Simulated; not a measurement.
# Hg2CuHf, ωPBEh with spin-orbit coupling: a self-consistent calculation at fixed positions

Program: an electronic-structure code (development build), plane waves with its own PAW datasets. The cell is strained, with displaced atoms. It was generated, and needn't be a real material.

## Input

Lengths are in Å, energies in eV and positions fractional. Keys for the starting density, mixing and convergence are left out.

```yaml
crystal:
  lattice:
    - [0.097181, 3.570409, 3.657185]
    - [3.62075, 0.023873, 3.730492]
    - [3.552286, 3.575253, 0.092337]
  atoms:
    - { symbol: Hg, position: [0.998066, 0.996946, 0.04814] }
    - { symbol: Hg, position: [0.735396, 0.724493, 0.804587] }
    - { symbol: Cu, position: [0.451114, 0.568514, 0.504108], spin: 1, spin_axis: [0.70471, 0.70926, 0.01832] }
    - { symbol: Hf, position: [0.240281, 0.233421, 0.294118] }
kpoints:
  mp_grid: { grid: [3, 3, 3], shift: [0, 0, 0] }
magnetization:
  noncollinear: true
  spin_orbit: true
scf:
  occupations: { method: fermi_dirac, width: 0.0887 }
hamiltonian:
  pseudopotentials: { kind: paw_fr }
  xc: wpbeh
basis:
  ecutwfc: 420
```

## Result

The hybrid ran on the mesh above. Its free energy and density were then corrected to a 5×4×5 mesh, by adding the change that a PBE run showed between the two meshes.

- Free energy: -49977.3965 eV per cell, -12494.3491 eV per atom (its zero depends on the PAW datasets)
- Valence electrons: 85
- k-points at the start of the run: 27
- Spin: spinor wavefunctions, with every site's spin moment under 0.01 μB

Electrons near each atom are the smooth valence density's integral over a sphere (radii in Å: Hg 1.40, Cu 1.40, Hf 1.40). The spheres may overlap, only waves up to 11 Å⁻¹ are summed, and the values aren't ionic charges.

| Atom | Electrons |
|---|---|
| Hg 1 | 18.63 |
| Hg 2 | 18.49 |
| Cu 3 | 18.27 |
| Hf 4 | 23.54 |

Long-wave Fourier components of the smooth valence density, as its integral over the cell times exp(-iG·r), in electrons:

| h k l | d, Å | Re | Im |
|---|---|---|---|
| 1 1 1 | 4.216 | -0.45 | 3.25 |
| 0 1 0 | 4.179 | 0.24 | 2.09 |
| 0 0 1 | 4.075 | -2.14 | -9.20 |
| 1 0 0 | 4.067 | -0.46 | -9.71 |
| 1 1 0 | 3.645 | -2.86 | -8.26 |
| 1 0 1 | 3.561 | -3.66 | 7.91 |
| 0 1 1 | 3.535 | -4.94 | -5.03 |
| 1 2 1 | 2.598 | 48.2 | -9.53 |
| 2 1 1 | 2.553 | 49.6 | -1.38 |
| 0 1 -1 | 2.541 | 45.8 | 8.85 |
| 1 1 2 | 2.519 | 45.5 | -18.2 |
| 1 -1 0 | 2.499 | 45.6 | 7.51 |
| 1 0 -1 | 2.481 | 45.8 | 16.9 |
| 2 2 1 | 2.220 | -3.87 | -3.48 |

This state isn't known to be the ground state.
